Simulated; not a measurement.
# Na4Hg4, PBE: a self-consistent calculation at fixed positions

Program: an electronic-structure code (development build), plane waves with its own PAW datasets. The cell is a slab in vacuum. It was generated, and needn't be a real material.

## Input

Lengths are in Å, energies in eV and positions fractional. Keys for the starting density, mixing and convergence are left out.

```yaml
crystal:
  lattice:
    - [6.428413, 0.0, 0.0]
    - [0.123669, -5.341486, 0.0]
    - [0.0, 0.0, 21.72800798]
  atoms:
    - { symbol: Na, position: [0.30906, 0.774371, 0.39120015] }
    - { symbol: Na, position: [0.307916, 0.312538, 0.60879985] }
    - { symbol: Hg, position: [0.060151, 0.748296, 0.54106418] }
    - { symbol: Hg, position: [0.555943, 0.245075, 0.46668567] }
    - { symbol: Hg, position: [0.848943, 0.234105, 0.58499482] }
    - { symbol: Hg, position: [0.787274, 0.805694, 0.42621989] }
    - { symbol: Na, position: [0.549591, 0.761694, 0.55090645] }
    - { symbol: Na, position: [0.054358, 0.260054, 0.45694353] }
kpoints:
  mp_grid: { grid: [3, 4, 1], shift: [0.0, 0.5, 0.0] }
magnetization:
  spin_polarized: false
scf:
  occupations: { method: fermi_dirac, width: 0.026 }
  lower_state_search: "off"
hamiltonian:
  pseudopotentials: { kind: paw }
  xc: pbe
efield:
  axis: 3
  dipole_correction: true
  amplitude: 0.069
basis:
  ecutwfc: 420
```

## Result

- Free energy: -61200.1642 eV per cell, -7650.0205 eV per atom (its zero depends on the PAW datasets)
- Energy extrapolated to zero smearing: -61200.1599 eV per cell
- Valence electrons: 116
- k-points at the start of the run: 6
- Spin: not polarised

Electrons near each atom are the smooth valence density's integral over a sphere (radii in Å: Na 1.40, Hg 1.40). The spheres may overlap, only waves up to 11 Å⁻¹ are summed, and the values aren't ionic charges.

| Atom | Electrons |
|---|---|
| Na 1 | 8.20 |
| Na 2 | 8.23 |
| Hg 3 | 18.55 |
| Hg 4 | 18.55 |
| Hg 5 | 18.54 |
| Hg 6 | 18.55 |
| Na 7 | 8.27 |
| Na 8 | 8.28 |

Long-wave Fourier components of the smooth valence density, as its integral over the cell times exp(-iG·r), in electrons:

| h k l | d, Å | Re | Im |
|---|---|---|---|
| 0 0 1 | 21.728 | -104 | 2.56 |
| 0 0 2 | 10.864 | 73.2 | -3.83 |
| 0 0 3 | 7.243 | -33.6 | 3.10 |
| 1 0 0 | 6.427 | 8.55 | 16.2 |
| 1 0 1 | 6.163 | -5.91 | -8.84 |
| 1 0 -1 | 6.163 | -9.62 | -22.3 |
| 1 0 2 | 5.531 | 1.58 | 1.35 |
| 1 0 -2 | 5.531 | 9.43 | 25.0 |
| 0 0 4 | 5.432 | -2.19 | -0.60 |
| 0 1 0 | 5.341 | 6.16 | -0.44 |
| 0 1 1 | 5.187 | 7.09 | -4.02 |
| 0 1 -1 | 5.187 | -18.3 | 4.39 |
| 1 0 3 | 4.807 | 4.15 | 5.77 |
| 1 0 -3 | 4.807 | -8.24 | -23.0 |

This state isn't known to be the ground state.
